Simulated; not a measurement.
# Sr2MoFeO6, PBE: a self-consistent calculation at fixed positions

Program: an electronic-structure code (development build), plane waves with its own PAW datasets. The cell is strained, with displaced atoms. It was generated, and needn't be a real material.

## Input

Lengths are in Å, energies in eV and positions fractional. Keys for the starting density, mixing and convergence are left out.

```yaml
crystal:
  lattice:
    - [0.038762, 5.297208, 0.024703]
    - [5.452404, 0.038762, -0.037295]
    - [2.772043, 2.650459, -3.995166]
  atoms:
    - { symbol: Sr, position: [0.744698, 0.237342, 0.49528] }
    - { symbol: Sr, position: [0.239689, 0.760219, 0.493441] }
    - { symbol: Mo, position: [0.497495, 0.496985, 0.011027] }
    - { symbol: Fe, position: [0.995647, 0.016506, 0.993152] }
    - { symbol: O, position: [0.237527, 0.243274, 0.537576] }
    - { symbol: O, position: [0.770758, 0.776496, 0.457868] }
    - { symbol: O, position: [0.236658, 0.225945, 0.015433] }
    - { symbol: O, position: [0.238326, 0.755373, 0.995133] }
    - { symbol: O, position: [0.763557, 0.743758, 0.004315] }
    - { symbol: O, position: [0.752225, 0.249509, 0.003615] }
kpoints:
  mp_grid: { grid: [4, 4, 5], shift: [0.5, 0.0, 0.0] }
magnetization:
  spin_polarized: false
scf:
  occupations: { method: fermi_dirac }
  lower_state_search: "off"
hamiltonian:
  pseudopotentials: { kind: paw }
  xc: pbe
basis:
  ecutwfc: 420
```

## Result

- Free energy: -19936.2042 eV per cell, -1993.6204 eV per atom (its zero depends on the PAW datasets)
- Energy extrapolated to zero smearing: -19936.1613 eV per cell
- Valence electrons: 86
- k-points at the start of the run: 40
- Spin: not polarised

Electrons near each atom are the smooth valence density's integral over a sphere (radii in Å: Sr 1.40, Mo 1.40, Fe 1.40, O 0.95). The spheres may overlap, only waves up to 11 Å⁻¹ are summed, and the values aren't ionic charges.

| Atom | Electrons |
|---|---|
| Sr 1 | 8.09 |
| Sr 2 | 8.09 |
| Mo 3 | 13.26 |
| Fe 4 | 17.73 |
| O 5 | 5.73 |
| O 6 | 5.70 |
| O 7 | 5.75 |
| O 8 | 5.73 |
| O 9 | 5.74 |
| O 10 | 5.80 |

Long-wave Fourier components of the smooth valence density, as the integral over the cell of the density times exp(-iG·r), in electrons:

| h k l | d, Å | Re | Im |
|---|---|---|---|
| 0 1 1 | 4.530 | 3.94 | -0.41 |
| 0 1 0 | 4.473 | 5.97 | -1.55 |
| 1 0 0 | 4.431 | 5.86 | 0.19 |
| 1 0 1 | 4.394 | 5.71 | 1.37 |
| 0 0 1 | 3.989 | 20.6 | -1.30 |
| 1 1 1 | 3.827 | 20.2 | -2.74 |
| 1 -1 0 | 3.772 | 20.1 | 0.08 |
| 1 1 2 | 2.765 | 17.8 | 1.37 |
| 1 -1 -1 | 2.763 | 17.7 | 0.65 |
| 1 1 0 | 2.757 | 17.7 | -0.05 |
| 0 2 1 | 2.726 | 17.1 | -3.35 |
| 1 -1 1 | 2.719 | 17.2 | -0.16 |
| 2 0 1 | 2.648 | 16.7 | 1.52 |
| 0 1 2 | 2.403 | 1.15 | 0.67 |

This state isn't known to be the ground state. Spin polarisation was switched off, and a magnetic state may lie much lower.
